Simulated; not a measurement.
# Be2Si, r2SCAN: a self-consistent calculation at fixed positions

Program: an electronic-structure code (development build), plane waves with its own PAW datasets. The cell is a known structure type with other elements put in, at an estimated volume, with no exact symmetry. It was generated, and needn't be a real material.

## Input

Lengths are in Å, energies in eV and positions fractional. Keys for the starting density, mixing and convergence are left out.

```yaml
crystal:
  lattice:
    - [-0.01346389, 2.72176844, 2.71118374]
    - [2.67020902, -0.01674911, 2.71446895]
    - [2.64940064, 2.70424628, 0.00405927]
  atoms:
    - { symbol: Be, position: [0.25291, 0.24629, 0.251638] }
    - { symbol: Be, position: [0.738899, 0.747514, 0.771083] }
    - { symbol: Si, position: [0.004696, 2.3e-05, 0.00317] }
kpoints:
  mp_grid: { grid: [6, 6, 6], shift: [0.5, 0.5, 0.5] }
magnetization:
  spin_polarized: false
scf:
  occupations: { method: fermi_dirac, width: 0.1263 }
  lower_state_search: "off"
hamiltonian:
  pseudopotentials: { kind: paw }
  xc: r2scan
basis:
  ecutwfc: 500
```

## Result

- Free energy: -824.9363 eV per cell, -274.9788 eV per atom (its zero depends on the PAW datasets)
- Energy extrapolated to zero smearing: -824.9249 eV per cell
- Valence electrons: 8
- k-points at the start of the run: 108
- Spin: not polarised

Electrons near each atom are the smooth valence density's integral over a sphere (radii in Å: Be 1.31, Si 1.40). The spheres may overlap, only waves up to 11 Å⁻¹ are summed, and the values aren't ionic charges.

| Atom | Electrons |
|---|---|
| Be 1 | 1.89 |
| Be 2 | 1.89 |
| Si 3 | 3.66 |

Long-wave Fourier components of the smooth valence density, as its integral over the cell times exp(-iG·r), in electrons:

| h k l | d, Å | Re | Im |
|---|---|---|---|
| 0 1 0 | 3.133 | 1.26 | 0.00 |
| 1 0 0 | 3.127 | 1.19 | -0.05 |
| 1 1 1 | 3.107 | 1.19 | -0.06 |
| 0 0 1 | 3.100 | 1.29 | -0.02 |
| 1 0 1 | 2.721 | 0.04 | -0.01 |
| 1 1 0 | 2.711 | 0.04 | -0.08 |
| 0 1 1 | 2.666 | 0.05 | 0.03 |
| 2 1 1 | 1.921 | -0.11 | 0.01 |
| 0 1 -1 | 1.920 | -0.07 | 0.00 |
| 1 -1 0 | 1.917 | -0.11 | 0.00 |
| 1 2 1 | 1.903 | -0.12 | 0.01 |
| 1 0 -1 | 1.898 | -0.12 | 0.00 |
| 1 1 2 | 1.893 | -0.12 | 0.01 |
| 1 -1 1 | 1.643 | -0.25 | 0.01 |

This state isn't known to be the ground state.
